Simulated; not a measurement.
# ZrRh, PBEsol: a self-consistent calculation at fixed positions

Program: an electronic-structure code (development build), plane waves with its own PAW datasets. The cell matches entry 1523579 of the Crystallography Open Database, at 0.984 times its volume per atom.

## Input

Lengths are in Å, energies in eV and positions fractional. Keys for the starting density, mixing and convergence are left out.

```yaml
crystal:
  lattice:
    - [3.27761865, 0.0, 0.0]
    - [0.0, 3.27761865, 0.0]
    - [0.0, 0.0, 3.27761865]
  atoms:
    - { symbol: Zr, position: [0.5, 0.5, 0.5] }
    - { symbol: Rh, position: [0.0, 0.0, 0.0] }
kpoints:
  mp_grid: { grid: [6, 6, 6], shift: [0.5, 0.5, 0.5] }
magnetization:
  spin_polarized: false
scf:
  occupations: { method: fermi_dirac }
  lower_state_search: "off"
hamiltonian:
  pseudopotentials: { kind: paw }
  xc: pbesol
basis:
  ecutwfc: 420
```

## Result

- Free energy: -10468.8829 eV per cell, -5234.4415 eV per atom (its zero depends on the PAW datasets)
- Energy extrapolated to zero smearing: -10468.8384 eV per cell
- Valence electrons: 29
- k-points at the start of the run: 10
- Spin: not polarised

Electrons near each atom are the smooth valence density's integral over a sphere (radii in Å: Zr 1.40, Rh 1.40). The spheres may overlap, only waves up to 11 Å⁻¹ are summed, and the values aren't ionic charges.

| Atom | Electrons |
|---|---|
| Zr 1 | 10.12 |
| Rh 2 | 16.35 |

Long-wave Fourier components of the smooth valence density, as its integral over the cell times exp(-iG·r), in electrons:

| h k l | d, Å | Re | Im |
|---|---|---|---|
| 0 0 1 | 3.278 | 4.99 | 0.00 |
| 0 1 0 | 3.278 | 4.99 | 0.00 |
| 1 0 0 | 3.278 | 4.99 | 0.00 |
| 0 1 1 | 2.318 | 12.2 | 0.00 |
| 0 1 -1 | 2.318 | 12.2 | 0.00 |
| 1 0 1 | 2.318 | 12.2 | 0.00 |
| 1 0 -1 | 2.318 | 12.2 | 0.00 |
| 1 1 0 | 2.318 | 12.2 | 0.00 |
| 1 -1 0 | 2.318 | 12.2 | 0.00 |
| 1 1 1 | 1.892 | 3.18 | 0.00 |
| 1 1 -1 | 1.892 | 3.18 | 0.00 |
| 1 -1 1 | 1.892 | 3.18 | 0.00 |
| 1 -1 -1 | 1.892 | 3.18 | 0.00 |
| 0 0 2 | 1.639 | 6.52 | 0.00 |

This state isn't known to be the ground state.
